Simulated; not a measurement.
# Cl, PBE: a self-consistent calculation at fixed positions

Program: an electronic-structure code (development build), plane waves with its own PAW datasets. The system is an isolated atom, molecule or cluster in a periodic box.

## Input

Lengths are in Å, energies in eV and positions fractional. Keys for the starting density, mixing and convergence are left out.

```yaml
crystal:
  lattice:
    - [7.536495, 0.0, 0.0]
    - [0.0, 6.376808, 0.0]
    - [0.0, 0.0, 9.474754]
  atoms:
    - { symbol: Cl, position: [0.501595, 0.929916, 0.189096] }
kpoints:
  mp_grid: { grid: [1, 1, 1], shift: [0.0, 0.0, 0.0] }
magnetization:
  spin_polarized: false
scf:
  occupations: { method: fermi_dirac }
  lower_state_search: "off"
hamiltonian:
  pseudopotentials: { kind: paw }
  xc: pbe
basis:
  ecutwfc: 420
```

## Result

- Free energy: -1077.9488 eV per cell, -1077.9488 eV per atom (its zero depends on the PAW datasets)
- Energy extrapolated to zero smearing: -1077.8136 eV per cell
- Valence electrons: 7
- k-points at the start of the run: 1
- Spin: not polarised

Electrons near each atom are the smooth valence density's integral over a sphere (radii in Å: Cl 1.28). The spheres may overlap, only waves up to 11 Å⁻¹ are summed, and the values aren't ionic charges.

| Atom | Electrons |
|---|---|
| Cl 1 | 5.82 |

Long-wave Fourier components of the smooth valence density, as its integral over the cell times exp(-iG·r), in electrons:

| h k l | d, Å | Re | Im |
|---|---|---|---|
| 0 0 1 | 9.475 | 2.42 | -6.02 |
| 1 0 0 | 7.537 | -6.21 | 0.06 |
| 0 1 0 | 6.377 | 5.37 | 2.53 |
| 1 0 1 | 5.898 | -2.10 | 5.37 |
| 1 0 -1 | 5.898 | -2.21 | -5.33 |
| 0 1 1 | 5.290 | 4.04 | -3.75 |
| 0 1 -1 | 5.290 | -0.32 | 5.50 |
| 1 1 0 | 4.868 | -4.80 | -2.20 |
| 1 -1 0 | 4.868 | -4.75 | 2.30 |
| 0 0 2 | 4.737 | -3.75 | -3.60 |
| 1 1 1 | 4.330 | -3.57 | 3.38 |
| 1 1 -1 | 4.330 | 0.23 | -4.90 |
| 1 -1 1 | 4.330 | 0.33 | 4.90 |
| 1 -1 -1 | 4.330 | -3.63 | -3.30 |

This state isn't known to be the ground state.
